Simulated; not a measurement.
# Mn3O8Cd2, RPBE: a self-consistent calculation at fixed positions

Program: an electronic-structure code (development build), plane waves with its own PAW datasets. The cell is strained, with displaced atoms. It was generated, and needn't be a real material.

## Input

Lengths are in Å, energies in eV and positions fractional. Keys for the starting density, mixing and convergence are left out.

```yaml
crystal:
  lattice:
    - [0.01968, 6.079103, -0.067533]
    - [5.492562, -3.021244, 0.011043]
    - [1.697005, 0.059635, -4.826595]
  atoms:
    - { symbol: Mn, position: [0.251936, 0.989209, 0.002139] }
    - { symbol: Mn, position: [0.740515, 0.993857, 0.006345] }
    - { symbol: O, position: [0.081332, 0.169754, 0.104355] }
    - { symbol: O, position: [0.9306, 0.845015, 0.889912] }
    - { symbol: Mn, position: [0.995256, 0.999399, 0.507489] }
    - { symbol: O, position: [0.320748, 0.188606, 0.593581] }
    - { symbol: O, position: [0.152931, 0.82309, 0.394388] }
    - { symbol: O, position: [0.676348, 0.821334, 0.395976] }
    - { symbol: O, position: [0.851652, 0.191299, 0.617082] }
    - { symbol: Cd, position: [0.711706, 0.42346, 0.3418] }
    - { symbol: Cd, position: [0.285104, 0.548168, 0.660753] }
    - { symbol: O, position: [0.603096, 0.205423, 0.06362] }
    - { symbol: O, position: [0.395408, 0.801182, 0.926907] }
kpoints:
  mp_grid: { grid: [4, 4, 4], shift: [0.0, 0.5, 0.5] }
magnetization:
  spin_polarized: false
scf:
  occupations: { method: gaussian, width: 0.0295 }
  lower_state_search: "off"
hamiltonian:
  pseudopotentials: { kind: paw }
  xc: rpbe
basis:
  ecutwfc: 420
```

## Result

- Free energy: -32784.3587 eV per cell, -2521.8737 eV per atom (its zero depends on the PAW datasets)
- Energy extrapolated to zero smearing: -32784.3529 eV per cell
- Valence electrons: 133
- k-points at the start of the run: 32
- Spin: not polarised

Electrons near each atom are the smooth valence density's integral over a sphere (radii in Å: Mn 1.40, O 0.95, Cd 1.40). The spheres may overlap, only waves up to 11 Å⁻¹ are summed, and the values aren't ionic charges.

| Atom | Electrons |
|---|---|
| Mn 1 | 15.47 |
| Mn 2 | 15.44 |
| O 3 | 5.65 |
| O 4 | 5.71 |
| Mn 5 | 15.68 |
| O 6 | 5.64 |
| O 7 | 5.61 |
| O 8 | 5.64 |
| O 9 | 5.64 |
| Cd 10 | 18.62 |
| Cd 11 | 18.55 |
| O 12 | 5.60 |
| O 13 | 5.61 |

Long-wave Fourier components of the smooth valence density, as its integral over the cell times exp(-iG·r), in electrons:

| h k l | d, Å | Re | Im |
|---|---|---|---|
| 1 -1 0 | 5.246 | 7.96 | 0.79 |
| 1 0 0 | 5.240 | 6.72 | -0.28 |
| 0 1 0 | 5.183 | 25.0 | -2.14 |
| 0 0 1 | 4.819 | -4.24 | 0.52 |
| 0 1 1 | 4.327 | 20.2 | 1.38 |
| 1 0 1 | 3.937 | 15.5 | 0.90 |
| 1 -1 -1 | 3.849 | 13.2 | -2.27 |
| 1 -1 1 | 3.309 | -35.0 | 1.80 |
| 1 0 -1 | 3.254 | -32.2 | -1.45 |
| 0 1 -1 | 3.055 | 31.0 | 3.03 |
| 2 -1 0 | 3.039 | 17.1 | -1.75 |
| 1 -2 0 | 3.006 | 25.3 | -1.94 |
| 1 1 0 | 3.002 | 28.9 | 1.44 |
| 1 1 1 | 2.986 | -34.1 | -1.30 |

This state isn't known to be the ground state.
